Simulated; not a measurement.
# NiSe2, LDA +U: a self-consistent calculation at fixed positions

Program: an electronic-structure code (development build), plane waves with its own PAW datasets. The cell is a known structure type with other elements put in, then strained and with its atoms displaced. It was generated, and needn't be a real material.

## Input

Lengths are in Å, energies in eV and positions fractional. Keys for the starting density, mixing and convergence are left out.

```yaml
crystal:
  lattice:
    - [3.543423, 0.044731, 0.016613]
    - [-1.732973, 3.160814, 0.041397]
    - [0.022582, 0.078013, 4.707652]
  atoms:
    - { symbol: Ni, position: [0.010758, 0.012838, 0.016975] }
    - { symbol: Se, position: [0.320469, 0.668112, 0.245892] }
    - { symbol: Se, position: [0.654756, 0.324086, 0.736657] }
kpoints:
  mp_grid: { grid: [6, 6, 4], shift: [0.0, 0.0, 0.5] }
magnetization:
  spin_polarized: false
scf:
  occupations: { method: fermi_dirac }
  lower_state_search: "off"
hamiltonian:
  pseudopotentials: { kind: paw }
  xc: lda
  hubbard:
    projectors: all-electron-ortho-atomic
    sites: [{ species: Ni, l: d, u_eff: 3.36 }]
basis:
  ecutwfc: 420
```

## Result

- Free energy: -16539.2064 eV per cell, -5513.0688 eV per atom (its zero depends on the PAW datasets)
- Energy extrapolated to zero smearing: -16539.1866 eV per cell
- Valence electrons: 50
- k-points at the start of the run: 72
- Spin: not polarised

Electrons near each atom are the smooth valence density's integral over a sphere (radii in Å: Ni 1.38, Se 1.40). The spheres may overlap, only waves up to 11 Å⁻¹ are summed, and the values aren't ionic charges.

| Atom | Electrons |
|---|---|
| Ni 1 | 18.06 |
| Se 2 | 15.07 |
| Se 3 | 14.94 |

Eigenvalues of the Hubbard occupation matrices (for one spin):

- Ni 1 3d: 0.74 0.77 0.97 0.97 0.97

Long-wave Fourier components of the smooth valence density, as its integral over the cell times exp(-iG·r), in electrons:

| h k l | d, Å | Re | Im |
|---|---|---|---|
| 0 0 1 | 4.706 | 15.0 | -1.73 |
| 0 1 0 | 3.181 | 3.41 | -1.38 |
| 1 0 0 | 3.128 | 2.87 | -1.80 |
| 1 -1 0 | 3.063 | 2.15 | -0.44 |
| 0 1 1 | 2.675 | 30.5 | -0.99 |
| 1 0 1 | 2.634 | -4.20 | -4.45 |
| 0 1 -1 | 2.597 | -4.39 | 0.83 |
| 1 0 -1 | 2.577 | 29.7 | 0.88 |
| 1 -1 -1 | 2.576 | -3.72 | 1.52 |
| 1 -1 1 | 2.558 | 29.0 | 0.61 |
| 0 0 2 | 2.353 | -6.39 | -4.50 |
| 0 1 2 | 1.921 | 15.9 | -2.12 |
| 1 0 2 | 1.902 | 17.6 | -1.29 |
| 1 -1 -2 | 1.873 | 18.1 | 1.74 |

This state isn't known to be the ground state.
